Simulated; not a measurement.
# VCl2, a composed functional: a self-consistent calculation at fixed positions

Program: an electronic-structure code (development build), plane waves with its own PAW datasets. The cell is a known structure type with other elements put in, at an estimated volume. It was generated, and needn't be a real material.

## Input

Lengths are in Å, energies in eV and positions fractional. Keys for the starting density, mixing and convergence are left out.

```yaml
crystal:
  lattice:
    - [3.64185, 0.0, 0.0]
    - [-1.820925, 3.153935, 0.0]
    - [0.0, -2.10262, 5.75358]
  atoms:
    - { symbol: V, position: [0.0, 0.0, 0.0], spin: 2.0 }
    - { symbol: Cl, position: [0.25, 0.5, 0.75] }
    - { symbol: Cl, position: [0.75, 0.5, 0.25] }
kpoints:
  mp_grid: { grid: [4, 4, 2], shift: [0, 0, 0] }
magnetization:
  spin_polarized: true
scf:
  occupations: { method: fermi_dirac, width: 0.0269 }
hamiltonian:
  pseudopotentials: { kind: paw }
  xc:
    exchange: pbe
    correlation: pbe
    exx: { coeff: 0.297, omega: 0.109 }
basis:
  ecutwfc: 420
```

## Result

The hybrid ran on the mesh above. Its free energy and density were then corrected to a 6×6×3 mesh, by adding the change that a PBE run showed between the two meshes.

- Free energy: -5076.9968 eV per cell, -1692.3323 eV per atom (its zero depends on the PAW datasets)
- Valence electrons: 27
- k-points at the start of the run: 14
- Spin: collinear
- Total spin moment of the cell: about 3.0 μB

Electrons near each atom are the smooth valence density's integral over a sphere (radii in Å: V 1.40, Cl 1.28). The spheres may overlap, only waves up to 11 Å⁻¹ are summed, and the values aren't ionic charges. The spin moments are the program's own, from other spheres that don't overlap.

| Atom | Electrons | Spin moment, μB |
|---|---|---|
| V 1 | 11.82 | 2.57 |
| Cl 2 | 6.28 | 0.00 |
| Cl 3 | 6.28 | 0.00 |

Long-wave Fourier components of the smooth valence density, as the integral over the cell of the density times exp(-iG·r), in electrons:

| h k l | d, Å | Re | Im |
|---|---|---|---|
| 0 0 1 | 5.754 | 11.1 | 0.00 |
| 0 1 -1 | 3.103 | 8.50 | 0.00 |
| 1 0 0 | 3.103 | 8.50 | 0.00 |
| 1 -1 0 | 3.103 | 8.50 | 0.00 |
| 0 1 0 | 2.962 | 1.36 | 0.00 |
| 1 0 -1 | 2.962 | 1.36 | 0.00 |
| 1 -1 1 | 2.962 | 1.36 | 0.00 |
| 0 0 2 | 2.877 | 1.56 | 0.00 |
| 1 0 1 | 2.546 | 12.7 | 0.00 |
| 1 -1 -1 | 2.546 | 12.7 | 0.00 |
| 0 1 -2 | 2.546 | 12.7 | 0.00 |
| 0 1 1 | 2.329 | 6.74 | 0.00 |
| 1 0 -2 | 2.329 | 6.74 | 0.00 |
| 1 -1 2 | 2.329 | 6.74 | 0.00 |

This state isn't known to be the ground state. The atoms' spin moments are those before the correction to the finer mesh.
